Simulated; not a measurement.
# Pb4Se4Pd6, r2SCAN: a self-consistent calculation at fixed positions

Program: an electronic-structure code (development build), plane waves with its own PAW datasets. The cell is a known structure type with other elements put in, at an estimated volume. It was generated, and needn't be a real material.

## Input

Lengths are in Å, energies in eV and positions fractional. Keys for the starting density, mixing and convergence are left out.

```yaml
crystal:
  lattice:
    - [8.332536, 0.0, 0.0]
    - [0.0, 5.754091, 0.0]
    - [0.0, 0.0, 6.121541]
  atoms:
    - { symbol: Pb, position: [0.25, 0.75, 0.8069] }
    - { symbol: Pb, position: [0.75, 0.25, 0.1931] }
    - { symbol: Pb, position: [0.25, 0.25, 0.2571] }
    - { symbol: Pb, position: [0.75, 0.75, 0.7429] }
    - { symbol: Se, position: [0.9558, 0.25, 0.6656] }
    - { symbol: Se, position: [0.5442, 0.25, 0.6656] }
    - { symbol: Se, position: [0.4558, 0.75, 0.3344] }
    - { symbol: Se, position: [0.0442, 0.75, 0.3344] }
    - { symbol: Pd, position: [0.25, 0.25, 0.7826] }
    - { symbol: Pd, position: [0.75, 0.75, 0.2174] }
    - { symbol: Pd, position: [0.0, 0.0, 0.0] }
    - { symbol: Pd, position: [0.5, 0.5, 0.0] }
    - { symbol: Pd, position: [0.5, 0.0, 0.0] }
    - { symbol: Pd, position: [0.0, 0.5, 0.0] }
kpoints:
  mp_grid: { grid: [2, 3, 3], shift: [0.5, 0.0, 0.0] }
magnetization:
  spin_polarized: false
scf:
  occupations: { method: fermi_dirac }
  lower_state_search: "off"
hamiltonian:
  pseudopotentials: { kind: paw }
  xc: r2scan
basis:
  ecutwfc: 500
```

## Result

- Free energy: -111516.3785 eV per cell, -7965.4556 eV per atom (its zero depends on the PAW datasets)
- Energy extrapolated to zero smearing: -111516.3155 eV per cell
- Valence electrons: 228
- k-points at the start of the run: 4
- Spin: not polarised

Electrons near each atom are the smooth valence density's integral over a sphere (radii in Å: Pb 1.40, Se 1.40, Pd 1.40). The spheres may overlap, only waves up to 11 Å⁻¹ are summed, and the values aren't ionic charges.

| Atom | Electrons |
|---|---|
| Pb 1 | 12.04 |
| Pb 2 | 12.04 |
| Pb 3 | 11.93 |
| Pb 4 | 11.93 |
| Se 5 | 15.05 |
| Se 6 | 15.05 |
| Se 7 | 15.05 |
| Se 8 | 15.05 |
| Pd 9 | 17.40 |
| Pd 10 | 17.40 |
| Pd 11 | 17.47 |
| Pd 12 | 17.47 |
| Pd 13 | 17.47 |
| Pd 14 | 17.47 |

Long-wave Fourier components of the smooth valence density, as the integral over the cell of the density times exp(-iG·r), in electrons:

| h k l | d, Å | Re | Im |
|---|---|---|---|
| 0 0 1 | 6.122 | 48.8 | 0.00 |
| 1 0 1 | 4.933 | 15.5 | 0.00 |
| 1 0 -1 | 4.933 | -15.5 | 0.00 |
| 1 1 0 | 4.735 | -15.2 | 0.00 |
| 1 -1 0 | 4.735 | 15.2 | 0.00 |
| 0 1 1 | 4.193 | 34.5 | 0.00 |
| 0 1 -1 | 4.193 | -34.5 | 0.00 |
| 2 0 0 | 4.166 | 33.2 | 0.00 |
| 1 1 1 | 3.745 | -5.15 | 0.00 |
| 1 1 -1 | 3.745 | -5.15 | 0.00 |
| 1 -1 1 | 3.745 | 5.15 | 0.00 |
| 1 -1 -1 | 3.745 | 5.15 | 0.00 |
| 2 0 1 | 3.444 | 20.7 | 0.00 |
| 2 0 -1 | 3.444 | 20.7 | 0.00 |

This state isn't known to be the ground state.
